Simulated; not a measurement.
# Tl3Hg3O4In2Ag2, a composed functional: a self-consistent calculation at fixed positions

Program: an electronic-structure code (development build), plane waves with its own PAW datasets. The cell is a stack of two films. It was generated, and needn't be a real material.

## Input

Lengths are in Å, energies in eV and positions fractional. Keys for the starting density, mixing and convergence are left out.

```yaml
crystal:
  lattice:
    - [3.529784, 0.031924, 0.021691]
    - [0.867143, 3.329285, -0.006128]
    - [0.149506, -0.082972, 24.237257]
  atoms:
    - { symbol: Tl, position: [0.813761, 0.240092, 0.037011] }
    - { symbol: Tl, position: [0.885901, 0.199843, 0.223999] }
    - { symbol: Tl, position: [0.840748, 0.251686, 0.406554] }
    - { symbol: Hg, position: [0.358878, 0.709303, 0.132467] }
    - { symbol: Hg, position: [0.360824, 0.714521, 0.315882] }
    - { symbol: Hg, position: [0.357204, 0.727335, 0.495342] }
    - { symbol: O, position: [0.056214, 0.710198, 0.673795] }
    - { symbol: O, position: [0.390101, 0.059841, 0.890177] }
    - { symbol: O, position: [0.060901, 0.665025, 0.814322] }
    - { symbol: O, position: [0.411792, 0.000317, 0.602196] }
    - { symbol: In, position: [0.736077, 0.376817, 0.639482] }
    - { symbol: In, position: [0.729996, 0.41233, 0.85323] }
    - { symbol: Ag, position: [0.075513, 0.671642, 0.745167] }
    - { symbol: Ag, position: [0.427356, 0.014738, 0.964071] }
kpoints:
  mp_grid: { grid: [5, 5, 1], shift: [0.0, 0.0, 0.0] }
magnetization:
  spin_polarized: false
scf:
  occupations: { method: methfessel_paxton, width: 0.0257 }
  lower_state_search: "off"
hamiltonian:
  pseudopotentials: { kind: paw }
  xc: { exchange: b88, correlation: lda }
basis:
  ecutwfc: 420
```

## Result

- Free energy: -105565.3526 eV per cell, -7540.3823 eV per atom (its zero depends on the PAW datasets)
- Energy extrapolated to zero smearing: -105565.3524 eV per cell
- Valence electrons: 187
- k-points at the start of the run: 13
- Spin: not polarised

Electrons near each atom are the smooth valence density's integral over a sphere (radii in Å: Tl 1.40, Hg 1.40, O 0.95, In 1.40, Ag 1.40). The spheres may overlap, only waves up to 11 Å⁻¹ are summed, and the values aren't ionic charges.

| Atom | Electrons |
|---|---|
| Tl 1 | 11.43 |
| Tl 2 | 11.31 |
| Tl 3 | 11.32 |
| Hg 4 | 18.60 |
| Hg 5 | 18.62 |
| Hg 6 | 18.52 |
| O 7 | 5.88 |
| O 8 | 5.77 |
| O 9 | 5.99 |
| O 10 | 5.55 |
| In 11 | 11.47 |
| In 12 | 11.67 |
| Ag 13 | 19.57 |
| Ag 14 | 18.67 |

Long-wave Fourier components of the smooth valence density, as its integral over the cell times exp(-iG·r), in electrons:

| h k l | d, Å | Re | Im |
|---|---|---|---|
| 0 0 1 | 24.235 | 6.19 | 5.24 |
| 0 0 2 | 12.118 | -3.58 | 4.17 |
| 0 0 3 | 8.079 | 4.33 | -4.23 |
| 0 0 4 | 6.059 | 1.74 | 5.65 |
| 0 0 5 | 4.847 | -10.2 | 3.80 |
| 0 0 6 | 4.039 | 21.9 | 21.7 |
| 0 0 7 | 3.462 | 1.15 | -8.19 |
| 1 0 0 | 3.408 | -13.8 | -18.2 |
| 1 0 1 | 3.381 | -11.8 | 21.1 |
| 1 0 -1 | 3.368 | 0.37 | -13.3 |
| 0 1 0 | 3.321 | -5.51 | 24.8 |
| 0 1 -1 | 3.294 | 15.3 | -6.57 |
| 1 0 2 | 3.292 | -33.2 | -4.66 |
| 0 1 1 | 3.287 | 12.1 | -22.3 |

This state isn't known to be the ground state.
